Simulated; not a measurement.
# Se4SbCu3, PBE: a self-consistent calculation at fixed positions

Program: an electronic-structure code (development build), plane waves with its own PAW datasets. The cell is a crystal's, with a point defect. It was generated, and needn't be a real material.

## Input

Lengths are in Å, energies in eV and positions fractional. Keys for the starting density, mixing and convergence are left out.

```yaml
crystal:
  lattice:
    - [-0.001266, 5.74217, 0.023973]
    - [5.726637, -0.001266, 0.007472]
    - [2.855241, 2.846568, -5.707544]
  atoms:
    - { symbol: Se, position: [0.501382, 0.493987, 0.008804] }
    - { symbol: Sb, position: [0.008835, 0.01217, 0.979493] }
    - { symbol: Cu, position: [0.594889, 0.596468, 0.257326], spin: 1.0 }
    - { symbol: Se, position: [0.417163, 0.876244, 0.725167] }
    - { symbol: Se, position: [0.132913, 0.138642, 0.253796] }
    - { symbol: Se, position: [0.878856, 0.397872, 0.726336] }
    - { symbol: Cu, position: [0.751712, 0.254267, 0.501706], spin: 1.0 }
    - { symbol: Cu, position: [0.260996, 0.772477, 0.476264], spin: 1.0 }
kpoints:
  mp_grid: { grid: [4, 4, 3], shift: [0.0, 0.5, 0.0] }
magnetization:
  spin_polarized: true
scf:
  occupations: { method: fermi_dirac }
hamiltonian:
  pseudopotentials: { kind: paw }
  xc: pbe
basis:
  ecutwfc: 420
```

## Result

- Free energy: -48233.9103 eV per cell, -6029.2388 eV per atom (its zero depends on the PAW datasets)
- Energy extrapolated to zero smearing: -48233.8458 eV per cell
- Valence electrons: 136
- k-points at the start of the run: 24
- Spin: collinear, with every site's spin moment under 0.01 μB

Electrons near each atom are the smooth valence density's integral over a sphere (radii in Å: Se 1.40, Sb 1.40, Cu 1.40). The spheres may overlap, only waves up to 11 Å⁻¹ are summed, and the values aren't ionic charges.

| Atom | Electrons |
|---|---|
| Se 1 | 15.12 |
| Sb 2 | 13.07 |
| Cu 3 | 18.49 |
| Se 4 | 15.05 |
| Se 5 | 15.08 |
| Se 6 | 15.09 |
| Cu 7 | 18.54 |
| Cu 8 | 18.46 |

Long-wave Fourier components of the smooth valence density, as its integral over the cell times exp(-iG·r), in electrons:

| h k l | d, Å | Re | Im |
|---|---|---|---|
| 0 0 1 | 5.723 | -13.8 | -5.24 |
| 1 0 0 | 5.150 | -9.65 | 1.59 |
| 0 1 0 | 5.127 | -6.21 | -0.91 |
| 0 1 1 | 5.116 | -2.40 | 4.45 |
| 1 0 1 | 5.115 | -5.70 | 4.23 |
| 1 -1 0 | 4.056 | -4.99 | 0.55 |
| 1 1 1 | 4.054 | -11.6 | -3.45 |
| 1 1 0 | 3.320 | 49.8 | -52.6 |
| 1 -1 -1 | 3.315 | 54.6 | 47.0 |
| 1 -1 1 | 3.303 | 52.2 | -45.5 |
| 1 1 2 | 3.296 | 47.0 | 49.4 |
| 1 0 -1 | 3.190 | 3.89 | -6.22 |
| 0 1 -1 | 3.179 | -4.50 | -6.69 |
| 0 1 2 | 3.171 | 0.91 | 0.76 |

This state isn't known to be the ground state.
